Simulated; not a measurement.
# Bi2O6Na2Tl, r2SCAN: a self-consistent calculation at fixed positions

Program: an electronic-structure code (development build), plane waves with its own PAW datasets. The cell is a crystal's, with a point defect. It was generated, and needn't be a real material.

## Input

Lengths are in Å, energies in eV and positions fractional. Keys for the starting density, mixing and convergence are left out.

```yaml
crystal:
  lattice:
    - [2.838079, 5.048195, -0.056293]
    - [-3.002169, 5.142932, -0.0009]
    - [0.001666, -3.428654, 5.642827]
  atoms:
    - { symbol: Bi, position: [0.316987, 0.361034, 0.004469] }
    - { symbol: Bi, position: [0.640978, 0.675958, 0.971831] }
    - { symbol: O, position: [0.530934, 0.934053, 0.788746] }
    - { symbol: O, position: [0.265847, 0.527636, 0.763718] }
    - { symbol: O, position: [0.958946, 0.335572, 0.768276] }
    - { symbol: O, position: [0.428325, 0.096486, 0.230734] }
    - { symbol: O, position: [0.691792, 0.453177, 0.225799] }
    - { symbol: O, position: [0.077121, 0.695422, 0.227414] }
    - { symbol: Na, position: [0.133421, 0.152345, 0.437922] }
    - { symbol: Na, position: [0.84846, 0.848688, 0.578562] }
    - { symbol: Tl, position: [0.536328, 0.41583, 0.506522] }
kpoints:
  mp_grid: { grid: [4, 4, 3], shift: [0.0, 0.5, 0.5] }
magnetization:
  spin_polarized: false
scf:
  occupations: { method: fermi_dirac, width: 0.102 }
  lower_state_search: "off"
hamiltonian:
  pseudopotentials: { kind: paw }
  xc: r2scan
basis:
  ecutwfc: 500
```

## Result

- Free energy: -42663.7795 eV per cell, -3878.5254 eV per atom (its zero depends on the PAW datasets)
- Energy extrapolated to zero smearing: -42663.7327 eV per cell
- Valence electrons: 97
- k-points at the start of the run: 24
- Spin: not polarised

Electrons near each atom are the smooth valence density's integral over a sphere (radii in Å: Bi 1.40, O 0.95, Na 1.40, Tl 1.40). The spheres may overlap, only waves up to 11 Å⁻¹ are summed, and the values aren't ionic charges.

| Atom | Electrons |
|---|---|
| Bi 1 | 13.13 |
| Bi 2 | 12.90 |
| O 3 | 5.67 |
| O 4 | 5.69 |
| O 5 | 5.77 |
| O 6 | 5.65 |
| O 7 | 5.59 |
| O 8 | 5.63 |
| Na 9 | 8.33 |
| Na 10 | 8.23 |
| Tl 11 | 11.48 |

Long-wave Fourier components of the smooth valence density, as its integral over the cell times exp(-iG·r), in electrons:

| h k l | d, Å | Re | Im |
|---|---|---|---|
| 0 0 1 | 5.623 | 3.64 | 2.86 |
| 0 1 0 | 4.929 | -17.7 | -4.60 |
| 1 1 -1 | 4.892 | -15.0 | 2.22 |
| 1 0 0 | 4.761 | -14.0 | -1.58 |
| 0 1 -1 | 4.366 | -6.31 | 7.69 |
| 1 0 -1 | 4.340 | -7.52 | -3.84 |
| 1 1 0 | 4.338 | -10.6 | 2.97 |
| 0 1 1 | 3.277 | -14.4 | 4.10 |
| 1 1 -2 | 3.267 | -11.4 | 3.46 |
| 1 0 1 | 3.188 | -13.2 | -2.63 |
| 1 2 -1 | 2.977 | 21.7 | 1.36 |
| 1 -1 0 | 2.919 | 20.5 | -1.30 |
| 2 1 -1 | 2.894 | 22.8 | 5.34 |
| 1 0 -2 | 2.825 | -12.6 | 3.83 |

This state isn't known to be the ground state.
